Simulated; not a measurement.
# Ni2Ir2As2, r2SCAN: a self-consistent calculation at fixed positions

Program: an electronic-structure code (development build), plane waves with its own PAW datasets. The cell is a known structure type with other elements put in, then strained and with its atoms displaced. It was generated, and needn't be a real material.

## Input

Lengths are in Å, energies in eV and positions fractional. Keys for the starting density, mixing and convergence are left out.

```yaml
crystal:
  lattice:
    - [3.649533, 0.010798, 0.01957]
    - [0.010798, 3.57782, -0.00739]
    - [0.033945, -0.012819, 6.457783]
  atoms:
    - { symbol: Ni, position: [0.751691, 0.228729, 0.969302] }
    - { symbol: Ni, position: [0.203959, 0.82889, 0.052592] }
    - { symbol: Ir, position: [0.203207, 0.232187, 0.365108] }
    - { symbol: Ir, position: [0.7613, 0.778882, 0.633275] }
    - { symbol: As, position: [0.265801, 0.275875, 0.738695] }
    - { symbol: As, position: [0.794459, 0.747454, 0.260909] }
kpoints:
  mp_grid: { grid: [5, 5, 3], shift: [0.5, 0.0, 0.0] }
magnetization:
  spin_polarized: false
scf:
  occupations: { method: fermi_dirac }
  lower_state_search: "off"
hamiltonian:
  pseudopotentials: { kind: paw }
  xc: r2scan
basis:
  ecutwfc: 500
```

## Result

- Free energy: -45316.2266 eV per cell, -7552.7044 eV per atom (its zero depends on the PAW datasets)
- Energy extrapolated to zero smearing: -45316.1958 eV per cell
- Valence electrons: 100
- k-points at the start of the run: 38
- Spin: not polarised

Electrons near each atom are the smooth valence density's integral over a sphere (radii in Å: Ni 1.38, Ir 1.40, As 1.40). The spheres may overlap, only waves up to 11 Å⁻¹ are summed, and the values aren't ionic charges.

| Atom | Electrons |
|---|---|
| Ni 1 | 17.93 |
| Ni 2 | 18.25 |
| Ir 3 | 16.18 |
| Ir 4 | 16.05 |
| As 5 | 14.50 |
| As 6 | 14.98 |

Long-wave Fourier components of the smooth valence density, as its integral over the cell times exp(-iG·r), in electrons:

| h k l | d, Å | Re | Im |
|---|---|---|---|
| 0 0 1 | 6.457 | 10.5 | -2.34 |
| 1 0 0 | 3.649 | 10.7 | 0.73 |
| 0 1 0 | 3.578 | 10.4 | -1.61 |
| 0 0 2 | 3.229 | 0.99 | -3.46 |
| 1 0 1 | 3.192 | -0.91 | -6.24 |
| 1 0 -1 | 3.163 | 3.47 | 7.66 |
| 0 1 -1 | 3.135 | -5.46 | 0.84 |
| 0 1 1 | 3.124 | 17.9 | -4.74 |
| 1 1 0 | 2.562 | -8.31 | 2.40 |
| 1 -1 0 | 2.547 | 12.6 | -6.67 |
| 1 0 2 | 2.431 | 2.05 | 2.58 |
| 1 0 -2 | 2.405 | 0.10 | 2.42 |
| 0 1 -2 | 2.402 | -16.6 | 0.61 |
| 0 1 2 | 2.392 | 31.0 | -5.93 |

This state isn't known to be the ground state.
